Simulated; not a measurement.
# Sr4Zn2N4, r2SCAN: a self-consistent calculation at fixed positions

Program: an electronic-structure code (development build), plane waves with its own PAW datasets. The cell is strained, with displaced atoms. It was generated, and needn't be a real material. It carries a charge of +2 e.

## Input

Lengths are in Å, energies in eV and positions fractional. Keys for the starting density, mixing and convergence are left out.

```yaml
crystal:
  lattice:
    - [-0.092977, 7.792748, -0.06234]
    - [3.755095, -0.046488, 0.039601]
    - [1.787897, 1.977212, -6.146219]
  atoms:
    - { symbol: Sr, position: [0.155805, 0.332265, 0.322061] }
    - { symbol: Sr, position: [0.671026, 0.333411, 0.312508] }
    - { symbol: Sr, position: [0.33279, 0.69942, 0.673646] }
    - { symbol: Sr, position: [0.850661, 0.662654, 0.670825] }
    - { symbol: Zn, position: [0.000745, 0.986939, 0.992069] }
    - { symbol: Zn, position: [0.492825, 0.014344, 0.002516] }
    - { symbol: "N", position: [0.070948, 0.163709, 0.699231] }
    - { symbol: "N", position: [0.58123, 0.167613, 0.693579] }
    - { symbol: "N", position: [0.421307, 0.860197, 0.292963] }
    - { symbol: "N", position: [0.921969, 0.847674, 0.286887] }
kpoints:
  mp_grid: { grid: [3, 5, 3], shift: [0.5, 0.5, 0.0] }
magnetization:
  spin_polarized: false
scf:
  occupations: { method: fermi_dirac }
  lower_state_search: "off"
hamiltonian:
  pseudopotentials: { kind: paw }
  xc: r2scan
total_charge: 2
basis:
  ecutwfc: 500
```

## Result

- Free energy: -22433.8483 eV per cell, -2243.3848 eV per atom (its zero depends on the PAW datasets)
- Energy extrapolated to zero smearing: -22433.7312 eV per cell
- Valence electrons: 82
- k-points at the start of the run: 23
- Spin: not polarised

Electrons near each atom are the smooth valence density's integral over a sphere (radii in Å: Sr 1.40, Zn 1.40, N 1.02). The spheres may overlap, only waves up to 11 Å⁻¹ are summed, and the values aren't ionic charges.

| Atom | Electrons |
|---|---|
| Sr 1 | 8.10 |
| Sr 2 | 8.09 |
| Sr 3 | 8.09 |
| Sr 4 | 8.10 |
| Zn 5 | 12.03 |
| Zn 6 | 11.88 |
| N 7 | 4.80 |
| N 8 | 4.66 |
| N 9 | 4.76 |
| N 10 | 4.76 |

Long-wave Fourier components of the smooth valence density, as the integral over the cell of the density times exp(-iG·r), in electrons:

| h k l | d, Å | Re | Im |
|---|---|---|---|
| 1 0 0 | 7.392 | 1.66 | -0.39 |
| 0 0 1 | 6.149 | 1.92 | -0.33 |
| 1 0 1 | 5.693 | 0.11 | 0.68 |
| 1 0 -1 | 4.129 | -1.12 | -1.17 |
| 2 0 1 | 3.731 | 14.5 | 1.67 |
| 2 0 0 | 3.696 | 17.7 | 1.21 |
| 0 1 0 | 3.611 | 16.9 | -0.24 |
| 0 1 1 | 3.569 | 14.9 | 0.27 |
| 1 -1 0 | 3.393 | -2.08 | -2.87 |
| 1 1 1 | 3.314 | 0.55 | 2.58 |
| 1 0 2 | 3.222 | -0.34 | 0.25 |
| 1 -1 -1 | 3.123 | 0.54 | -1.47 |
| 1 1 0 | 3.114 | -0.03 | 0.01 |
| 0 0 2 | 3.074 | -7.09 | -1.26 |

This state isn't known to be the ground state.
